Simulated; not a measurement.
# Pt, PBE: a self-consistent calculation at fixed positions

Program: an electronic-structure code (development build), plane waves with its own PAW datasets. The system is an isolated atom, molecule or cluster in a periodic box.

## Input

Lengths are in Å, energies in eV and positions fractional. Keys for the starting density, mixing and convergence are left out.

```yaml
crystal:
  lattice:
    - [11.388269, 0.0, 0.0]
    - [0.0, 10.789621, 0.0]
    - [0.0, 0.0, 11.243627]
  atoms:
    - { symbol: Pt, position: [0.5, 0.5, 0.5], spin: 2.0 }
kpoints:
  mp_grid: { grid: [1, 1, 1], shift: [0.0, 0.0, 0.0] }
magnetization:
  spin_polarized: true
scf:
  occupations: { method: fermi_dirac, width: 0.0716 }
hamiltonian:
  pseudopotentials: { kind: paw }
  xc: pbe
basis:
  ecutwfc: 420
```

## Result

- Free energy: -12517.5770 eV per cell, -12517.5770 eV per atom (its zero depends on the PAW datasets)
- Energy extrapolated to zero smearing: -12517.5161 eV per cell
- Valence electrons: 18
- k-points at the start of the run: 1
- Spin: collinear
- Total spin moment of the cell: about 2.0 μB

Electrons near each atom are the smooth valence density's integral over a sphere (radii in Å: Pt 1.40). The spheres may overlap, only waves up to 11 Å⁻¹ are summed, and the values aren't ionic charges. The spin moments are the program's own, from other spheres that don't overlap.

| Atom | Electrons | Spin moment, μB |
|---|---|---|
| Pt 1 | 16.45 | 2.00 |

Long-wave Fourier components of the smooth valence density, as its integral over the cell times exp(-iG·r), in electrons:

| h k l | d, Å | Re | Im |
|---|---|---|---|
| 1 0 0 | 11.388 | -17.3 | 0.00 |
| 0 0 1 | 11.244 | -17.3 | 0.00 |
| 0 1 0 | 10.790 | -17.2 | 0.00 |
| 1 0 1 | 8.001 | 16.6 | 0.00 |
| 1 0 -1 | 8.001 | 16.6 | 0.00 |
| 1 1 0 | 7.832 | 16.6 | 0.00 |
| 1 -1 0 | 7.832 | 16.6 | 0.00 |
| 0 1 1 | 7.785 | 16.5 | 0.00 |
| 0 1 -1 | 7.785 | 16.5 | 0.00 |
| 1 1 1 | 6.427 | -15.9 | 0.00 |
| 1 1 -1 | 6.427 | -15.9 | 0.00 |
| 1 -1 1 | 6.427 | -15.9 | 0.00 |
| 1 -1 -1 | 6.427 | -15.9 | 0.00 |
| 2 0 0 | 5.694 | 15.4 | 0.00 |

This state isn't known to be the ground state.
